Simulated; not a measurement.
# SnMnIn6, PBE: a self-consistent calculation at fixed positions

Program: an electronic-structure code (development build), plane waves with its own PAW datasets. The cell is a known structure type with other elements put in, then strained and with its atoms displaced. It was generated, and needn't be a real material.

## Input

Lengths are in Å, energies in eV and positions fractional. Keys for the starting density, mixing and convergence are left out.

```yaml
crystal:
  lattice:
    - [3.453638, 6.186591, -0.199511]
    - [-3.223254, 6.053579, -0.140226]
    - [-0.128431, -4.250897, 6.026477]
  atoms:
    - { symbol: Sn, position: [0.946781, 0.015837, 0.970252] }
    - { symbol: Mn, position: [0.519533, 0.480221, 0.487862] }
    - { symbol: In, position: [0.423387, 0.80845, 0.216051] }
    - { symbol: In, position: [0.072191, 0.363286, 0.234298] }
    - { symbol: In, position: [0.827011, 0.015505, 0.303901] }
    - { symbol: In, position: [0.535721, 0.288128, 0.755404] }
    - { symbol: In, position: [0.964533, 0.608472, 0.744773] }
    - { symbol: In, position: [0.151294, 0.021963, 0.74094] }
kpoints:
  mp_grid: { grid: [3, 4, 3], shift: [0.0, 0.5, 0.5] }
magnetization:
  spin_polarized: false
scf:
  occupations: { method: fermi_dirac }
  lower_state_search: "off"
hamiltonian:
  pseudopotentials: { kind: paw }
  xc: pbe
basis:
  ecutwfc: 420
```

## Result

- Free energy: -43502.5813 eV per cell, -5437.8227 eV per atom (its zero depends on the PAW datasets)
- Energy extrapolated to zero smearing: -43502.3978 eV per cell
- Valence electrons: 107
- k-points at the start of the run: 18
- Spin: not polarised

Electrons near each atom are the smooth valence density's integral over a sphere (radii in Å: Sn 1.40, Mn 1.40, In 1.40). The spheres may overlap, only waves up to 11 Å⁻¹ are summed, and the values aren't ionic charges.

| Atom | Electrons |
|---|---|
| Sn 1 | 12.82 |
| Mn 2 | 13.94 |
| In 3 | 11.36 |
| In 4 | 11.51 |
| In 5 | 11.38 |
| In 6 | 11.44 |
| In 7 | 11.53 |
| In 8 | 11.40 |

Long-wave Fourier components of the smooth valence density, as its integral over the cell times exp(-iG·r), in electrons:

| h k l | d, Å | Re | Im |
|---|---|---|---|
| 0 0 1 | 5.906 | -2.65 | 2.10 |
| 1 1 -1 | 5.878 | 7.11 | -6.77 |
| 1 0 0 | 5.573 | 9.18 | 1.31 |
| 0 1 0 | 5.462 | 5.59 | -7.13 |
| 1 0 -1 | 5.038 | 16.9 | -6.14 |
| 1 1 0 | 4.902 | 21.2 | 1.60 |
| 0 1 -1 | 4.860 | 14.2 | 5.44 |
| 1 1 -2 | 3.686 | 34.1 | -5.90 |
| 2 1 -1 | 3.537 | -7.09 | 0.96 |
| 0 1 1 | 3.491 | 21.8 | -1.62 |
| 1 0 1 | 3.485 | 18.9 | 1.67 |
| 1 2 -1 | 3.419 | -12.5 | 1.56 |
| 1 -1 0 | 3.336 | 14.3 | 1.33 |
| 2 1 -2 | 3.114 | 30.4 | 2.43 |

This state isn't known to be the ground state.
